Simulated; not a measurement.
# VNaO3, PBE0: a self-consistent calculation at fixed positions

Program: an electronic-structure code (development build), plane waves with its own PAW datasets. The cell is a known structure type with other elements put in, then strained and with its atoms displaced. It was generated, and needn't be a real material.

## Input

Lengths are in Å, energies in eV and positions fractional. Keys for the starting density, mixing and convergence are left out.

```yaml
crystal:
  lattice:
    - [3.888985, 0.030566, -0.010177]
    - [0.030566, 3.980832, 0.018708]
    - [-0.010177, 0.018708, 3.985517]
  atoms:
    - { symbol: V, position: [0.513797, 0.490477, 0.514299], spin: 2.0 }
    - { symbol: Na, position: [0.021628, 0.976369, 0.973561] }
    - { symbol: O, position: [0.518187, 0.487907, 0.988464] }
    - { symbol: O, position: [0.015484, 0.430905, 0.470634] }
    - { symbol: O, position: [0.486467, 0.991756, 0.521407] }
kpoints:
  mp_grid: { grid: [3, 3, 3], shift: [0, 0, 0] }
magnetization:
  spin_polarized: true
scf:
  occupations: { method: fermi_dirac }
hamiltonian:
  pseudopotentials: { kind: paw }
  xc: pbe0
basis:
  ecutwfc: 420
```

## Result

The hybrid ran on the mesh above. Its free energy and density were then corrected to a 5×5×5 mesh, by adding the change that a PBE run showed between the two meshes.

- Free energy: -6101.4481 eV per cell, -1220.2896 eV per atom (its zero depends on the PAW datasets)
- Valence electrons: 40
- k-points at the start of the run: 14
- Spin: collinear, with every site's spin moment under 0.01 μB

Electrons near each atom are the smooth valence density's integral over a sphere (radii in Å: V 1.40, Na 1.40, O 0.95). The spheres may overlap, only waves up to 11 Å⁻¹ are summed, and the values aren't ionic charges.

| Atom | Electrons |
|---|---|
| V 1 | 12.70 |
| Na 2 | 8.19 |
| O 3 | 5.62 |
| O 4 | 5.63 |
| O 5 | 5.62 |

Long-wave Fourier components of the smooth valence density, as the integral over the cell of the density times exp(-iG·r), in electrons:

| h k l | d, Å | Re | Im |
|---|---|---|---|
| 0 0 1 | 3.985 | -7.23 | 2.23 |
| 0 1 0 | 3.980 | -6.83 | -1.77 |
| 1 0 0 | 3.889 | -7.16 | -0.53 |
| 0 1 1 | 2.830 | 8.75 | 3.94 |
| 1 1 0 | 2.803 | 10.0 | -2.31 |
| 0 1 -1 | 2.803 | 9.62 | 1.29 |
| 1 0 -1 | 2.791 | 9.58 | 1.04 |
| 1 0 1 | 2.776 | 9.60 | -1.58 |
| 1 -1 0 | 2.760 | 9.83 | -1.68 |
| 1 1 1 | 2.296 | 9.60 | 3.72 |
| 1 1 -1 | 2.290 | 9.84 | -0.24 |
| 1 -1 -1 | 2.280 | 8.44 | -4.86 |
| 1 -1 1 | 2.258 | 9.84 | -1.12 |
| 0 0 2 | 1.993 | 19.0 | 1.48 |

This state isn't known to be the ground state. A hybrid can settle in a wrong state on a partly filled d or f shell, so these values are doubtful.
